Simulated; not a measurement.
# Tb2Ni2, PBE +U: a self-consistent calculation at fixed positions

Program: an electronic-structure code (development build), plane waves with its own PAW datasets. The cell is a known structure type with other elements put in, at an estimated volume. It was generated, and needn't be a real material.

## Input

Lengths are in Å, energies in eV and positions fractional. Keys for the starting density, mixing and convergence are left out.

```yaml
crystal:
  lattice:
    - [3.86118019, 0.0, 0.0]
    - [1.9305901, -5.49527429, 0.0]
    - [0.0, 0.0, -3.86136389]
  atoms:
    - { symbol: Tb, position: [0.34572, 0.30856, 0.75], spin: 6.0 }
    - { symbol: Tb, position: [0.65428, 0.69144, 0.25], spin: 6.0 }
    - { symbol: Ni, position: [0.05794, 0.88412, 0.75], spin: 2.0 }
    - { symbol: Ni, position: [0.94206, 0.11588, 0.25], spin: 2.0 }
kpoints:
  mp_grid: { grid: [5, 4, 5], shift: [0.0, 0.5, 0.0] }
magnetization:
  spin_polarized: true
scf:
  occupations: { method: fermi_dirac, width: 0.0461 }
hamiltonian:
  pseudopotentials: { kind: paw }
  xc: pbe
  hubbard:
    projectors: all-electron-ortho-atomic
    sites:
      - { species: Ni, l: d, u_eff: 6.29 }
      - { species: Tb, l: f, u_eff: 2.88 }
basis:
  ecutwfc: 420
```

## Result

- Free energy: -31562.0502 eV per cell, -7890.5125 eV per atom (its zero depends on the PAW datasets)
- Energy extrapolated to zero smearing: -31562.0414 eV per cell
- Valence electrons: 74
- k-points at the start of the run: 50 (the crystal's symmetry wasn't imposed)
- Spin: collinear
- Total spin moment of the cell: about 13.9 μB

Electrons near each atom are the smooth valence density's integral over a sphere (radii in Å: Tb 1.40, Ni 1.38). The spheres may overlap, only waves up to 11 Å⁻¹ are summed, and the values aren't ionic charges. The spin moments are the program's own, from other spheres that don't overlap.

| Atom | Electrons | Spin moment, μB |
|---|---|---|
| Tb 1 | 16.73 | 6.14 |
| Tb 2 | 16.71 | 6.16 |
| Ni 3 | 17.82 | 0.08 |
| Ni 4 | 17.64 | 0.92 |

Long-wave Fourier components of the smooth valence density, as its integral over the cell times exp(-iG·r), in electrons:

| h k l | d, Å | Re | Im |
|---|---|---|---|
| 0 1 0 | 5.495 | 13.2 | 0.05 |
| 0 0 1 | 3.861 | 0.00 | 0.10 |
| 1 1 0 | 3.643 | 12.9 | 0.05 |
| 1 0 0 | 3.643 | 12.9 | -0.05 |
| 0 1 1 | 3.159 | 3.53 | 0.11 |
| 0 1 -1 | 3.159 | -3.53 | -0.11 |
| 0 2 0 | 2.748 | -12.9 | 0.15 |
| 1 2 0 | 2.658 | 31.9 | 0.11 |
| 1 -1 0 | 2.658 | 31.9 | -0.11 |
| 1 1 1 | 2.650 | -26.2 | 0.09 |
| 1 1 -1 | 2.650 | 26.2 | -0.09 |
| 1 0 1 | 2.650 | 26.1 | 0.09 |
| 1 0 -1 | 2.650 | -26.1 | -0.09 |
| 0 2 1 | 2.239 | -34.4 | 0.03 |

A later search on this cell and these settings reached a lower state, so the state above isn't the ground state. An open f shell has many self-consistent states, and a run often ends in a higher one.
